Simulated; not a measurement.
# Ga6Tl4Li6, r2SCAN: a self-consistent calculation at fixed positions

Program: an electronic-structure code (development build), plane waves with its own PAW datasets. The cell is a known structure type with other elements put in, then strained and with its atoms displaced. It was generated, and needn't be a real material.

## Input

Lengths are in Å, energies in eV and positions fractional. Keys for the starting density, mixing and convergence are left out.

```yaml
crystal:
  lattice:
    - [6.331163, 0.024499, 0.026279]
    - [0.024499, 6.484225, -0.074968]
    - [0.026752, -0.076318, 6.565669]
  atoms:
    - { symbol: Ga, position: [0.255895, 0.244217, 0.252828] }
    - { symbol: Ga, position: [0.257621, 0.259203, 0.755592] }
    - { symbol: Ga, position: [0.765446, 0.745422, 0.739797] }
    - { symbol: Ga, position: [0.752004, 0.745364, 0.260298] }
    - { symbol: Tl, position: [0.004205, 0.002826, 0.009192] }
    - { symbol: Tl, position: [0.486579, 0.984524, 0.490301] }
    - { symbol: Tl, position: [0.498038, 0.500626, 0.996716] }
    - { symbol: Tl, position: [0.00427, 0.484257, 0.50704] }
    - { symbol: Li, position: [0.997276, 0.01602, 0.502105] }
    - { symbol: Li, position: [0.48872, 0.997712, 0.000818] }
    - { symbol: Li, position: [0.50862, 0.481, 0.507781] }
    - { symbol: Li, position: [0.004144, 0.489531, 0.995449] }
    - { symbol: Ga, position: [0.257128, 0.744869, 0.243849] }
    - { symbol: Ga, position: [0.749691, 0.27388, 0.761318] }
    - { symbol: Li, position: [0.74783, 0.252953, 0.247289] }
    - { symbol: Li, position: [0.264949, 0.756433, 0.745225] }
kpoints:
  mp_grid: { grid: [3, 3, 3], shift: [0.5, 0.5, 0.0] }
magnetization:
  spin_polarized: false
scf:
  occupations: { method: fermi_dirac }
  lower_state_search: "off"
hamiltonian:
  pseudopotentials: { kind: paw }
  xc: r2scan
basis:
  ecutwfc: 500
```

## Result

- Free energy: -69806.3446 eV per cell, -4362.8965 eV per atom (its zero depends on the PAW datasets)
- Energy extrapolated to zero smearing: -69806.2934 eV per cell
- Valence electrons: 148
- k-points at the start of the run: 14
- Spin: not polarised

Electrons near each atom are the smooth valence density's integral over a sphere (radii in Å: Ga 1.40, Tl 1.40, Li 1.40). The spheres may overlap, only waves up to 11 Å⁻¹ are summed, and the values aren't ionic charges.

| Atom | Electrons |
|---|---|
| Ga 1 | 12.08 |
| Ga 2 | 12.08 |
| Ga 3 | 12.00 |
| Ga 4 | 12.01 |
| Tl 5 | 11.49 |
| Tl 6 | 11.54 |
| Tl 7 | 11.58 |
| Tl 8 | 11.56 |
| Li 9 | 2.66 |
| Li 10 | 2.68 |
| Li 11 | 2.73 |
| Li 12 | 2.74 |
| Ga 13 | 12.05 |
| Ga 14 | 12.07 |
| Li 15 | 2.74 |
| Li 16 | 2.76 |

Long-wave Fourier components of the smooth valence density, as its integral over the cell times exp(-iG·r), in electrons:

| h k l | d, Å | Re | Im |
|---|---|---|---|
| 0 0 1 | 6.564 | -0.03 | -0.39 |
| 0 1 0 | 6.483 | -3.01 | -0.73 |
| 1 0 0 | 6.331 | -0.47 | -1.73 |
| 0 1 -1 | 4.667 | -17.4 | 2.33 |
| 1 0 1 | 4.576 | -17.3 | 0.51 |
| 0 1 1 | 4.560 | 17.0 | -5.84 |
| 1 1 0 | 4.547 | -17.1 | -3.45 |
| 1 0 -1 | 4.538 | 17.0 | -2.13 |
| 1 -1 0 | 4.512 | 17.2 | -1.91 |
| 1 -1 1 | 3.757 | 25.8 | -0.92 |
| 1 1 -1 | 3.756 | 28.3 | 1.67 |
| 1 1 1 | 3.720 | 27.3 | 1.33 |
| 1 -1 -1 | 3.680 | 21.2 | -0.83 |
| 0 0 2 | 3.282 | -22.9 | 0.97 |

This state isn't known to be the ground state.
